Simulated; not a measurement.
# CeAgMn2, PBE: a self-consistent calculation at fixed positions

Program: an electronic-structure code (development build), plane waves with its own PAW datasets. The cell is a known structure type with other elements put in, then strained and with its atoms displaced. It was generated, and needn't be a real material.

## Input

Lengths are in Å, energies in eV and positions fractional. Keys for the starting density, mixing and convergence are left out.

```yaml
crystal:
  lattice:
    - [0.004551, 3.467043, 3.483535]
    - [3.450865, -0.005057, 3.493143]
    - [3.480365, 3.506151, -0.034557]
  atoms:
    - { symbol: Ce, position: [0.515208, 0.493432, 0.477488] }
    - { symbol: Ag, position: [0.994915, 0.993872, 0.008391] }
    - { symbol: Mn, position: [0.229049, 0.246867, 0.264619] }
    - { symbol: Mn, position: [0.750224, 0.738041, 0.753573] }
kpoints:
  mp_grid: { grid: [5, 5, 5], shift: [0.0, 0.5, 0.0] }
magnetization:
  spin_polarized: false
scf:
  occupations: { method: fermi_dirac }
  lower_state_search: "off"
hamiltonian:
  pseudopotentials: { kind: paw }
  xc: pbe
basis:
  ecutwfc: 420
```

## Result

- Free energy: -21960.0287 eV per cell, -5490.0072 eV per atom (its zero depends on the PAW datasets)
- Energy extrapolated to zero smearing: -21959.7863 eV per cell
- Valence electrons: 61
- k-points at the start of the run: 63
- Spin: not polarised

Electrons near each atom are the smooth valence density's integral over a sphere (radii in Å: Ce 1.40, Ag 1.40, Mn 1.40). The spheres may overlap, only waves up to 11 Å⁻¹ are summed, and the values aren't ionic charges.

| Atom | Electrons |
|---|---|
| Ce 1 | 9.39 |
| Ag 2 | 17.99 |
| Mn 3 | 14.11 |
| Mn 4 | 14.10 |

Long-wave Fourier components of the smooth valence density, as its integral over the cell times exp(-iG·r), in electrons:

| h k l | d, Å | Re | Im |
|---|---|---|---|
| 0 0 1 | 4.065 | 7.39 | -1.73 |
| 0 1 0 | 4.019 | 7.52 | 0.26 |
| 1 1 1 | 4.012 | 8.12 | -0.33 |
| 1 0 0 | 4.005 | 9.84 | 1.24 |
| 1 1 0 | 3.505 | -2.81 | -1.89 |
| 1 0 1 | 3.489 | -2.94 | -0.21 |
| 0 1 1 | 3.463 | -3.02 | 1.08 |
| 0 1 -1 | 2.489 | 31.9 | 2.57 |
| 1 0 -1 | 2.472 | 31.4 | 2.39 |
| 1 1 2 | 2.470 | 31.7 | 0.28 |
| 2 1 1 | 2.457 | 31.4 | 2.66 |
| 1 2 1 | 2.455 | 31.4 | 2.82 |
| 1 -1 0 | 2.446 | 31.3 | -0.15 |
| 1 1 -1 | 2.124 | 8.22 | 1.66 |

This state isn't known to be the ground state.
